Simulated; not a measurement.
# Nd4Cr4Si4, PBE: a self-consistent calculation at fixed positions

Program: an electronic-structure code (development build), plane waves with its own PAW datasets. The cell is a known structure type with other elements put in, at an estimated volume. It was generated, and needn't be a real material.

## Input

Lengths are in Å, energies in eV and positions fractional. Keys for the starting density, mixing and convergence are left out.

```yaml
crystal:
  lattice:
    - [4.17757827, 0.0, 0.0]
    - [-4.17757926, 7.23578422, 0.0]
    - [0.0, 0.0, 7.76176211]
  atoms:
    - { symbol: Nd, position: [0.0, 0.0, 0.0] }
    - { symbol: Nd, position: [0.0, 0.5, 0.0] }
    - { symbol: Nd, position: [0.0, 0.0, 0.5] }
    - { symbol: Nd, position: [0.0, 0.5, 0.5] }
    - { symbol: Cr, position: [0.3333, 0.33335, 0.25] }
    - { symbol: Cr, position: [0.3333, 0.83335, 0.25] }
    - { symbol: Cr, position: [0.6666, 0.16665, 0.75] }
    - { symbol: Cr, position: [0.6666, 0.66665, 0.75] }
    - { symbol: Si, position: [0.3333, 0.33335, 0.75] }
    - { symbol: Si, position: [0.3333, 0.83335, 0.75] }
    - { symbol: Si, position: [0.6666, 0.16665, 0.25] }
    - { symbol: Si, position: [0.6666, 0.66665, 0.25] }
kpoints:
  mp_grid: { grid: [5, 3, 3], shift: [0.5, 0.5, 0.5] }
magnetization:
  spin_polarized: true
scf:
  occupations: { method: fermi_dirac }
hamiltonian:
  pseudopotentials: { kind: paw }
  xc: pbe
basis:
  ecutwfc: 420
```

## Result

- Free energy: -45379.8016 eV per cell, -3781.6501 eV per atom (its zero depends on the PAW datasets)
- Energy extrapolated to zero smearing: -45379.4204 eV per cell
- Valence electrons: 128
- k-points at the start of the run: 16
- Spin: collinear
- Total spin moment of the cell: about -2.9 μB

Electrons near each atom are the smooth valence density's integral over a sphere (radii in Å: Nd 1.40, Cr 1.40, Si 1.40). The spheres may overlap, only waves up to 11 Å⁻¹ are summed, and the values aren't ionic charges. The spin moments are the program's own, from other spheres that don't overlap.

| Atom | Electrons | Spin moment, μB |
|---|---|---|
| Nd 1 | 11.64 | -3.15 |
| Nd 2 | 11.64 | -3.15 |
| Nd 3 | 11.64 | -3.15 |
| Nd 4 | 11.64 | -3.15 |
| Cr 5 | 13.47 | 2.35 |
| Cr 6 | 13.47 | 2.35 |
| Cr 7 | 13.47 | 2.35 |
| Cr 8 | 13.47 | 2.35 |
| Si 9 | 3.60 | -0.07 |
| Si 10 | 3.60 | -0.07 |
| Si 11 | 3.60 | -0.07 |
| Si 12 | 3.60 | -0.07 |

Long-wave Fourier components of the smooth valence density, as its integral over the cell times exp(-iG·r), in electrons:

| h k l | d, Å | Re | Im |
|---|---|---|---|
| 0 0 2 | 3.881 | -16.9 | 0.00 |
| 0 2 0 | 3.618 | 8.05 | 0.00 |
| 1 0 0 | 3.618 | 8.04 | -0.01 |
| 1 -2 0 | 3.618 | 8.04 | -0.01 |
| 0 2 1 | 3.279 | 29.5 | 0.00 |
| 0 2 -1 | 3.279 | -29.5 | 0.00 |
| 1 0 1 | 3.279 | -29.5 | -0.01 |
| 1 0 -1 | 3.279 | 29.5 | 0.01 |
| 1 -2 1 | 3.279 | 29.5 | 0.01 |
| 1 -2 -1 | 3.279 | -29.5 | -0.01 |
| 0 2 2 | 2.646 | 40.5 | 0.00 |
| 0 2 -2 | 2.646 | 40.5 | 0.00 |
| 1 0 2 | 2.646 | 40.5 | 0.01 |
| 1 0 -2 | 2.646 | 40.5 | 0.01 |

This state isn't known to be the ground state. An open f shell has many self-consistent states, and a run often ends in a higher one.
